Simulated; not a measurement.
# Ti4Si4, PBE: a self-consistent calculation at fixed positions

Program: an electronic-structure code (development build), plane waves with its own PAW datasets. The cell matches entry 1539473 of the Crystallography Open Database, at 0.987 times its volume per atom.

## Input

Lengths are in Å, energies in eV and positions fractional. Keys for the starting density, mixing and convergence are left out.

```yaml
crystal:
  lattice:
    - [3.6023, 0.0, 0.0]
    - [0.0, 6.463829, 0.0]
    - [0.0, 0.0, 4.95142]
  atoms:
    - { symbol: Ti, position: [0.0, 0.5, 0.0] }
    - { symbol: Ti, position: [0.5, 0.5, 0.5] }
    - { symbol: Si, position: [0.0, 0.766, 0.625] }
    - { symbol: Si, position: [0.0, 0.234, 0.625] }
    - { symbol: Si, position: [0.5, 0.288, 0.078] }
    - { symbol: Si, position: [0.5, 0.712, 0.078] }
    - { symbol: Ti, position: [0.5, 0.0, 0.5] }
    - { symbol: Ti, position: [0.0, 0.0, 0.0] }
kpoints:
  mp_grid: { grid: [5, 3, 4], shift: [0.5, 0.0, 0.5] }
magnetization:
  spin_polarized: false
scf:
  occupations: { method: fermi_dirac }
  lower_state_search: "off"
hamiltonian:
  pseudopotentials: { kind: paw }
  xc: pbe
basis:
  ecutwfc: 420
```

## Result

- Free energy: -12542.6519 eV per cell, -1567.8315 eV per atom (its zero depends on the PAW datasets)
- Energy extrapolated to zero smearing: -12542.5424 eV per cell
- Valence electrons: 64
- k-points at the start of the run: 12
- Spin: not polarised

Electrons near each atom are the smooth valence density's integral over a sphere (radii in Å: Ti 1.40, Si 1.40). The spheres may overlap, only waves up to 11 Å⁻¹ are summed, and the values aren't ionic charges.

| Atom | Electrons |
|---|---|
| Ti 1 | 11.72 |
| Ti 2 | 11.19 |
| Si 3 | 3.78 |
| Si 4 | 3.78 |
| Si 5 | 3.80 |
| Si 6 | 3.80 |
| Ti 7 | 11.25 |
| Ti 8 | 11.22 |

Long-wave Fourier components of the smooth valence density, as its integral over the cell times exp(-iG·r), in electrons:

| h k l | d, Å | Re | Im |
|---|---|---|---|
| 0 1 0 | 6.464 | -0.86 | 0.00 |
| 0 0 1 | 4.951 | 0.91 | 1.25 |
| 0 1 1 | 3.931 | -1.17 | 0.79 |
| 0 1 -1 | 3.931 | -1.17 | -0.79 |
| 1 0 0 | 3.602 | 0.10 | 0.00 |
| 0 2 0 | 3.232 | 26.0 | 0.00 |
| 1 1 0 | 3.147 | 0.82 | 0.00 |
| 1 -1 0 | 3.147 | 0.82 | 0.00 |
| 1 0 1 | 2.913 | 25.5 | 2.48 |
| 1 0 -1 | 2.913 | 25.5 | -2.48 |
| 0 2 1 | 2.706 | -0.04 | -0.37 |
| 0 2 -1 | 2.706 | -0.04 | 0.37 |
| 1 1 1 | 2.656 | 0.16 | -0.05 |
| 1 1 -1 | 2.656 | 0.16 | 0.05 |

This state isn't known to be the ground state.
